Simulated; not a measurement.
# La4S8Cu4Se, PBE +U: a self-consistent calculation at fixed positions

Program: an electronic-structure code (development build), plane waves with its own PAW datasets. The cell is a crystal's, with a point defect. It was generated, and needn't be a real material.

## Input

Lengths are in Å, energies in eV and positions fractional. Keys for the starting density, mixing and convergence are left out.

```yaml
crystal:
  lattice:
    - [6.748538, 0.065156, -0.043003]
    - [0.071966, 7.556569, 0.039747]
    - [-1.117018, 0.026864, 7.084726]
  atoms:
    - { symbol: La, position: [0.799479, 0.074914, 0.211899] }
    - { symbol: La, position: [0.194875, 0.54418, 0.307891] }
    - { symbol: La, position: [0.193813, 0.948384, 0.776886] }
    - { symbol: La, position: [0.794213, 0.459668, 0.699158] }
    - { symbol: S, position: [0.414422, 0.61756, 0.729063] }
    - { symbol: S, position: [0.561798, 0.122549, 0.790794] }
    - { symbol: S, position: [0.598167, 0.390308, 0.302778] }
    - { symbol: S, position: [0.421522, 0.897134, 0.216987] }
    - { symbol: Cu, position: [0.408073, 0.148656, 0.415046], spin: 1.0 }
    - { symbol: Cu, position: [0.590559, 0.645766, 0.074633], spin: 1.0 }
    - { symbol: Cu, position: [0.608605, 0.846888, 0.551687], spin: 1.0 }
    - { symbol: Cu, position: [0.418819, 0.324966, 0.911741], spin: 1.0 }
    - { symbol: S, position: [0.065553, 0.22514, 0.498539] }
    - { symbol: S, position: [0.904461, 0.720639, 0.007688] }
    - { symbol: S, position: [0.893631, 0.787642, 0.523727] }
    - { symbol: S, position: [0.098943, 0.275271, 0.005677] }
    - { symbol: Se, position: [0.31796, 0.225648, 0.150843] }
kpoints:
  mp_grid: { grid: [3, 3, 3], shift: [0.0, 0.0, 0.5] }
magnetization:
  spin_polarized: true
scf:
  occupations: { method: fermi_dirac }
hamiltonian:
  pseudopotentials: { kind: paw }
  xc: pbe
  hubbard:
    projectors: all-electron-ortho-atomic
    sites: [{ species: Cu, l: d, u_eff: 6.77 }]
basis:
  ecutwfc: 420
```

## Result

- Free energy: -64194.7664 eV per cell, -3776.1627 eV per atom (its zero depends on the PAW datasets)
- Energy extrapolated to zero smearing: -64194.7410 eV per cell
- Valence electrons: 184
- k-points at the start of the run: 14
- Spin: collinear, with every site's spin moment under 0.01 μB

Electrons near each atom are the smooth valence density's integral over a sphere (radii in Å: La 1.40, S 1.32, Cu 1.40, Se 1.40). The spheres may overlap, only waves up to 11 Å⁻¹ are summed, and the values aren't ionic charges.

| Atom | Electrons |
|---|---|
| La 1 | 8.17 |
| La 2 | 8.19 |
| La 3 | 8.17 |
| La 4 | 8.17 |
| S 5 | 5.34 |
| S 6 | 5.50 |
| S 7 | 5.50 |
| S 8 | 5.41 |
| Cu 9 | 19.19 |
| Cu 10 | 18.48 |
| Cu 11 | 18.76 |
| Cu 12 | 19.25 |
| S 13 | 5.42 |
| S 14 | 5.34 |
| S 15 | 5.63 |
| S 16 | 6.67 |
| Se 17 | 17.08 |

Long-wave Fourier components of the smooth valence density, as its integral over the cell times exp(-iG·r), in electrons:

| h k l | d, Å | Re | Im |
|---|---|---|---|
| 0 1 0 | 7.555 | 3.58 | -17.5 |
| 0 0 1 | 7.077 | 5.07 | -13.3 |
| 1 0 0 | 6.658 | -55.4 | -9.49 |
| 1 0 -1 | 5.297 | 3.74 | -15.3 |
| 0 1 1 | 5.193 | -36.5 | -13.1 |
| 0 1 -1 | 5.138 | -14.5 | -7.32 |
| 1 1 0 | 5.047 | -40.2 | 3.77 |
| 1 -1 0 | 4.945 | 36.9 | -11.8 |
| 1 0 1 | 4.499 | -13.2 | -3.08 |
| 1 1 -1 | 4.354 | 12.3 | -10.7 |
| 1 -1 -1 | 4.320 | 24.1 | -3.29 |
| 1 1 1 | 3.901 | 22.0 | 12.9 |
| 1 -1 1 | 3.831 | 31.9 | -13.6 |
| 0 2 0 | 3.778 | -29.8 | -7.73 |

This state isn't known to be the ground state.
